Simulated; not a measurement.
# O6B2Tl6, r2SCAN: a self-consistent calculation at fixed positions

Program: an electronic-structure code (development build), plane waves with its own PAW datasets. The cell is a slab in vacuum. It was generated, and needn't be a real material.

## Input

Lengths are in Å, energies in eV and positions fractional. Keys for the starting density, mixing and convergence are left out.

```yaml
crystal:
  lattice:
    - [3.763041, 0.0, 0.0]
    - [-0.061698, -9.272972, 0.0]
    - [0.0, 0.0, 17.740225]
  atoms:
    - { symbol: O, position: [0.260139, 0.862732, 0.252627] }
    - { symbol: O, position: [0.760321, 0.352239, 0.180217] }
    - { symbol: O, position: [0.261897, 0.984966, 0.378239] }
    - { symbol: O, position: [0.761312, 0.607252, 0.190744] }
    - { symbol: O, position: [0.265207, 0.123831, 0.2643] }
    - { symbol: O, position: [0.7331, 0.510383, 0.071607] }
    - { symbol: B, position: [0.268048, 0.980678, 0.297627] }
    - { symbol: B, position: [0.763475, 0.498861, 0.148669] }
    - { symbol: Tl, position: [0.26306, 0.198052, 0.134692] }
    - { symbol: Tl, position: [0.783537, 0.802149, 0.42255] }
    - { symbol: Tl, position: [0.275228, 0.608374, 0.286144] }
    - { symbol: Tl, position: [0.763237, 0.280037, 0.309757] }
    - { symbol: Tl, position: [0.263588, 0.667831, 0.026323] }
    - { symbol: Tl, position: [0.754963, 0.86349, 0.158481] }
kpoints:
  mp_grid: { grid: [5, 2, 1], shift: [0.5, 0.5, 0.0] }
magnetization:
  spin_polarized: false
scf:
  occupations: { method: fermi_dirac, width: 0.1164 }
  lower_state_search: "off"
hamiltonian:
  pseudopotentials: { kind: paw }
  xc: r2scan
basis:
  ecutwfc: 500
```

## Result

- Free energy: -72478.7075 eV per cell, -5177.0505 eV per atom (its zero depends on the PAW datasets)
- Energy extrapolated to zero smearing: -72478.7069 eV per cell
- Valence electrons: 120
- k-points at the start of the run: 5
- Spin: not polarised

Electrons near each atom are the smooth valence density's integral over a sphere (radii in Å: O 0.95, B 1.15, Tl 1.40). The spheres may overlap, only waves up to 11 Å⁻¹ are summed, and the values aren't ionic charges.

| Atom | Electrons |
|---|---|
| O 1 | 5.87 |
| O 2 | 5.78 |
| O 3 | 5.73 |
| O 4 | 5.98 |
| O 5 | 5.79 |
| O 6 | 5.81 |
| B 7 | 4.92 |
| B 8 | 5.60 |
| Tl 9 | 11.20 |
| Tl 10 | 11.12 |
| Tl 11 | 11.19 |
| Tl 12 | 11.20 |
| Tl 13 | 11.15 |
| Tl 14 | 11.20 |

Long-wave Fourier components of the smooth valence density, as its integral over the cell times exp(-iG·r), in electrons:

| h k l | d, Å | Re | Im |
|---|---|---|---|
| 0 0 1 | 17.740 | 15.1 | -87.2 |
| 0 1 0 | 9.273 | -2.03 | 15.4 |
| 0 0 2 | 8.870 | -26.4 | -10.3 |
| 0 1 1 | 8.218 | -12.2 | -1.78 |
| 0 1 -1 | 8.218 | -17.5 | 1.31 |
| 0 1 2 | 6.410 | -8.95 | 24.0 |
| 0 1 -2 | 6.410 | 0.74 | 4.63 |
| 0 0 3 | 5.913 | 1.34 | -5.06 |
| 0 1 3 | 4.986 | 2.01 | 0.20 |
| 0 1 -3 | 4.986 | -14.6 | 5.77 |
| 0 2 0 | 4.636 | -15.2 | -3.96 |
| 0 2 1 | 4.486 | -0.05 | -2.61 |
| 0 2 -1 | 4.486 | 0.51 | -20.8 |
| 0 0 4 | 4.435 | -2.85 | -1.83 |

This state isn't known to be the ground state.
